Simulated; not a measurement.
# Rb2Pt3S3, a composed functional: a self-consistent calculation at fixed positions

Program: an electronic-structure code (development build), plane waves with its own PAW datasets. The cell is a crystal's, with a point defect. It was generated, and needn't be a real material.

## Input

Lengths are in Å, energies in eV and positions fractional. Keys for the starting density, mixing and convergence are left out.

```yaml
crystal:
  lattice:
    - [-3.047715, 5.389284, 0.015841]
    - [3.12176, 0.063085, 6.510525]
    - [3.175389, 5.464545, 0.025651]
  atoms:
    - { symbol: Rb, position: [0.378002, 0.717502, 0.620749] }
    - { symbol: Rb, position: [0.706752, 0.319718, 0.279868] }
    - { symbol: Pt, position: [0.942218, 0.965597, 0.012106] }
    - { symbol: S, position: [0.93501, 0.234538, 0.732685] }
    - { symbol: S, position: [0.712074, 0.742394, 0.980521] }
    - { symbol: S, position: [0.050485, 0.764339, 0.261306] }
    - { symbol: Pt, position: [0.005068, 0.008425, 0.50988] }
    - { symbol: Pt, position: [0.494773, 0.008582, 0.995473] }
kpoints:
  mp_grid: { grid: [4, 3, 4], shift: [0.5, 0.0, 0.5] }
magnetization:
  spin_polarized: false
scf:
  occupations: { method: cold, width: 0.2291 }
  lower_state_search: "off"
hamiltonian:
  pseudopotentials: { kind: paw }
  xc:
    exchange: { pbe: { weight: 1.0, kappa: 1.199, mu: 0.1831 } }
    correlation: pbesol
basis:
  ecutwfc: 420
```

## Result

- Free energy: -46675.6315 eV per cell, -5834.4539 eV per atom (its zero depends on the PAW datasets)
- Energy extrapolated to zero smearing: -46675.6501 eV per cell
- Valence electrons: 90
- k-points at the start of the run: 24
- Spin: not polarised

Electrons near each atom are the smooth valence density's integral over a sphere (radii in Å: Rb 1.40, Pt 1.40, S 1.32). The spheres may overlap, only waves up to 11 Å⁻¹ are summed, and the values aren't ionic charges.

| Atom | Electrons |
|---|---|
| Rb 1 | 7.47 |
| Rb 2 | 7.47 |
| Pt 3 | 17.39 |
| S 4 | 5.59 |
| S 5 | 5.73 |
| S 6 | 5.42 |
| Pt 7 | 16.88 |
| Pt 8 | 17.02 |

Long-wave Fourier components of the smooth valence density, as its integral over the cell times exp(-iG·r), in electrons:

| h k l | d, Å | Re | Im |
|---|---|---|---|
| 0 1 0 | 6.505 | 43.9 | 7.26 |
| 1 0 1 | 5.426 | -8.17 | 9.55 |
| 0 1 1 | 5.042 | 14.1 | 6.26 |
| 0 0 1 | 5.018 | 12.5 | -1.24 |
| 1 0 0 | 4.944 | 14.6 | 10.7 |
| 1 -1 0 | 4.940 | 8.27 | 3.11 |
| 1 1 1 | 4.183 | -15.3 | 7.66 |
| 1 -1 1 | 4.151 | -21.0 | -0.11 |
| 0 2 1 | 3.405 | 18.6 | 5.28 |
| 0 1 -1 | 3.384 | 14.0 | 1.62 |
| 1 1 0 | 3.369 | 18.1 | 1.54 |
| 1 -2 0 | 3.365 | 15.2 | -5.19 |
| 0 2 0 | 3.253 | 17.7 | 3.75 |
| 1 -1 -1 | 3.111 | 4.08 | -2.64 |

This state isn't known to be the ground state.
